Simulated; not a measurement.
# NPr, PBE: a self-consistent calculation at fixed positions

Program: an electronic-structure code (development build), plane waves with its own PAW datasets. The cell is a known structure type with other elements put in, at an estimated volume. It was generated, and needn't be a real material.

## Input

Lengths are in Å, energies in eV and positions fractional. Keys for the starting density, mixing and convergence are left out.

```yaml
crystal:
  lattice:
    - [0.0, 2.617471, 2.617471]
    - [2.617471, 0.0, 2.617471]
    - [2.617471, 2.617471, 0.0]
  atoms:
    - { symbol: "N", position: [0.5, 0.5, 0.5] }
    - { symbol: Pr, position: [0.0, 0.0, 0.0] }
kpoints:
  mp_grid: { grid: [6, 6, 6], shift: [0.0, 0.0, 0.0] }
magnetization:
  spin_polarized: false
scf:
  occupations: { method: cold, width: 0.2996 }
  lower_state_search: "off"
hamiltonian:
  pseudopotentials: { kind: paw }
  xc: pbe
basis:
  ecutwfc: 420
```

## Result

- Free energy: -7320.7995 eV per cell, -3660.3997 eV per atom (its zero depends on the PAW datasets)
- Energy extrapolated to zero smearing: -7320.7124 eV per cell
- Valence electrons: 18
- k-points at the start of the run: 16
- Spin: not polarised

Electrons near each atom are the smooth valence density's integral over a sphere (radii in Å: N 1.02, Pr 1.40). The spheres may overlap, only waves up to 11 Å⁻¹ are summed, and the values aren't ionic charges.

| Atom | Electrons |
|---|---|
| N 1 | 4.67 |
| Pr 2 | 10.40 |

Long-wave Fourier components of the smooth valence density, as its integral over the cell times exp(-iG·r), in electrons:

| h k l | d, Å | Re | Im |
|---|---|---|---|
| 0 0 1 | 3.022 | 2.14 | 0.00 |
| 0 1 0 | 3.022 | 2.14 | 0.00 |
| 1 0 0 | 3.022 | 2.14 | 0.00 |
| 1 1 1 | 3.022 | 2.14 | 0.00 |
| 0 1 1 | 2.618 | 7.51 | 0.00 |
| 1 0 1 | 2.618 | 7.51 | 0.00 |
| 1 1 0 | 2.618 | 7.51 | 0.00 |
| 1 2 1 | 1.851 | 3.50 | 0.00 |
| 2 1 1 | 1.851 | 3.50 | 0.00 |
| 0 1 -1 | 1.851 | 3.50 | 0.00 |
| 1 0 -1 | 1.851 | 3.50 | 0.00 |
| 1 1 2 | 1.851 | 3.50 | 0.00 |
| 1 -1 0 | 1.851 | 3.50 | 0.00 |
| 0 1 2 | 1.578 | -0.31 | 0.00 |

This state isn't known to be the ground state.
